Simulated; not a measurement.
# GdCuGa3, a composed functional: a self-consistent calculation at fixed positions

Program: an electronic-structure code (development build), plane waves with its own PAW datasets. The cell is strained, with displaced atoms. It was generated, and needn't be a real material.

## Input

Lengths are in Å, energies in eV and positions fractional. Keys for the starting density, mixing and convergence are left out.

```yaml
crystal:
  lattice:
    - [0.001193, 4.016239, 0.002774]
    - [4.031605, 0.001193, 0.001309]
    - [2.014726, 2.005169, -5.140811]
  atoms:
    - { symbol: Gd, position: [0.162071, 0.062592, 0.827324], spin: 7.0 }
    - { symbol: Cu, position: [0.530438, 0.588044, 0.949513], spin: 1.0 }
    - { symbol: Ga, position: [0.909761, 0.315378, 0.257435] }
    - { symbol: Ga, position: [0.324295, 0.851898, 0.316838] }
    - { symbol: Ga, position: [0.73068, 0.703833, 0.50206] }
kpoints:
  mp_grid: { grid: [3, 3, 2], shift: [0, 0, 0] }
magnetization:
  spin_polarized: true
scf:
  occupations: { method: fermi_dirac }
hamiltonian:
  pseudopotentials: { kind: paw }
  xc:
    exchange: pbe
    correlation: pbe
    exx: [{ coeff: 0.377, omega: 0.456 }, { coeff: 0.092 }]
basis:
  ecutwfc: 420
```

## Result

The hybrid ran on the mesh above. Its free energy and density were then corrected to a 5×5×4 mesh, by adding the change that a PBE run showed between the two meshes.

- Free energy: -27311.0184 eV per cell, -5462.2037 eV per atom (its zero depends on the PAW datasets)
- Valence electrons: 76
- k-points at the start of the run: 10
- Spin: collinear
- Total spin moment of the cell: about 7.0 μB

Electrons near each atom are the smooth valence density's integral over a sphere (radii in Å: Gd 1.40, Cu 1.40, Ga 1.40). The spheres may overlap, only waves up to 11 Å⁻¹ are summed, and the values aren't ionic charges. The spin moments are the program's own, from other spheres that don't overlap.

| Atom | Electrons | Spin moment, μB |
|---|---|---|
| Gd 1 | 15.76 | 6.98 |
| Cu 2 | 18.92 | -0.01 |
| Ga 3 | 12.39 | -0.02 |
| Ga 4 | 12.51 | -0.02 |
| Ga 5 | 12.74 | -0.02 |

Long-wave Fourier components of the smooth valence density, as its integral over the cell times exp(-iG·r), in electrons:

| h k l | d, Å | Re | Im |
|---|---|---|---|
| 0 0 1 | 5.143 | 6.78 | -3.22 |
| 0 1 0 | 3.754 | -3.16 | 12.3 |
| 0 1 1 | 3.753 | -7.44 | -2.61 |
| 1 0 0 | 3.743 | -6.50 | -0.92 |
| 1 0 1 | 3.739 | -3.87 | -12.3 |
| 1 1 1 | 2.846 | 12.8 | -7.01 |
| 1 -1 0 | 2.845 | 14.0 | 1.29 |
| 0 1 -1 | 2.613 | -5.78 | -7.76 |
| 0 1 2 | 2.611 | -22.0 | 22.4 |
| 1 0 -1 | 2.609 | -11.8 | -3.05 |
| 1 0 2 | 2.606 | -8.80 | 9.08 |
| 0 0 2 | 2.571 | 0.43 | 22.2 |
| 1 1 0 | 2.492 | 8.56 | -36.1 |
| 1 -1 -1 | 2.490 | 4.33 | -20.3 |

This state isn't known to be the ground state.
